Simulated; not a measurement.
# Cr2Te2, LDA: a self-consistent calculation at fixed positions

Program: an electronic-structure code (development build), plane waves with its own PAW datasets. The cell is a known structure type with other elements put in, at an estimated volume. It was generated, and needn't be a real material.

## Input

Lengths are in Å, energies in eV and positions fractional. Keys for the starting density, mixing and convergence are left out.

```yaml
crystal:
  lattice:
    - [2.061722, 3.571004, 0.0]
    - [-2.061722, 3.571004, 0.0]
    - [0.0, 0.0, 5.632756]
  atoms:
    - { symbol: Cr, position: [0.0, 0.0, 0.0], spin: 2.54, spin_axis: [0.0, 0.0, 1.0] }
    - { symbol: Cr, position: [0.0, 0.0, 0.5], spin: 2.54, spin_axis: [0.86603, 0.0, 0.5] }
    - { symbol: Te, position: [0.3333, 0.3334, 0.25] }
    - { symbol: Te, position: [0.6666, 0.6667, 0.75] }
kpoints:
  mp_grid: { grid: [5, 5, 3], shift: [0.0, 0.0, 0.0] }
magnetization:
  noncollinear: true
  spin_orbit: false
scf:
  occupations: { method: fermi_dirac, width: 0.0257 }
hamiltonian:
  pseudopotentials: { kind: paw }
  xc: lda
basis:
  ecutwfc: 420
```

## Result

The moments were held by a constraint that the input above leaves out: spin_locking {"lock_directions": true}.

- Free energy: -20299.7638 eV per cell, -5074.9409 eV per atom (its zero depends on the PAW datasets)
- Energy extrapolated to zero smearing: -20299.7613 eV per cell
- Valence electrons: 60
- k-points at the start of the run: 18
- Spin: spinor wavefunctions
- Total spin moment of the cell: about (2.9, 0.0, 5.0) μB

Electrons near each atom are the smooth valence density's integral over a sphere (radii in Å: Cr 1.40, Te 1.40). The spheres may overlap, only waves up to 11 Å⁻¹ are summed, and the values aren't ionic charges. The spin moments are the program's own, under a smooth weight round each atom that overlaps its neighbours', so an atom can show some of a neighbour's spin and they needn't add up to the total.

| Atom | Electrons | Spin moment (x, y, z), μB |
|---|---|---|
| Cr 1 | 13.29 | 0.01, 0.00, 2.85 |
| Cr 2 | 13.29 | 2.46, 0.00, 1.43 |
| Te 3 | 14.25 | 0.00, 0.00, -0.01 |
| Te 4 | 14.25 | 0.00, 0.00, -0.01 |

Long-wave Fourier components of the smooth valence density, as its integral over the cell times exp(-iG·r), in electrons:

| h k l | d, Å | Re | Im |
|---|---|---|---|
| 0 1 0 | 3.571 | 10.1 | 0.00 |
| 1 0 0 | 3.571 | 10.1 | 0.00 |
| 1 1 0 | 3.571 | 10.1 | 0.00 |
| 0 1 1 | 3.016 | -16.3 | 0.01 |
| 0 1 -1 | 3.016 | 16.3 | -0.01 |
| 1 0 1 | 3.016 | -16.3 | -0.01 |
| 1 0 -1 | 3.016 | 16.3 | 0.01 |
| 1 1 1 | 3.016 | 16.3 | 0.00 |
| 1 1 -1 | 3.016 | -16.3 | 0.00 |
| 0 0 2 | 2.816 | 0.22 | 0.00 |
| 0 1 2 | 2.211 | 21.5 | 0.00 |
| 0 1 -2 | 2.211 | 21.5 | 0.00 |
| 1 0 2 | 2.211 | 21.5 | 0.00 |
| 1 0 -2 | 2.211 | 21.5 | 0.00 |
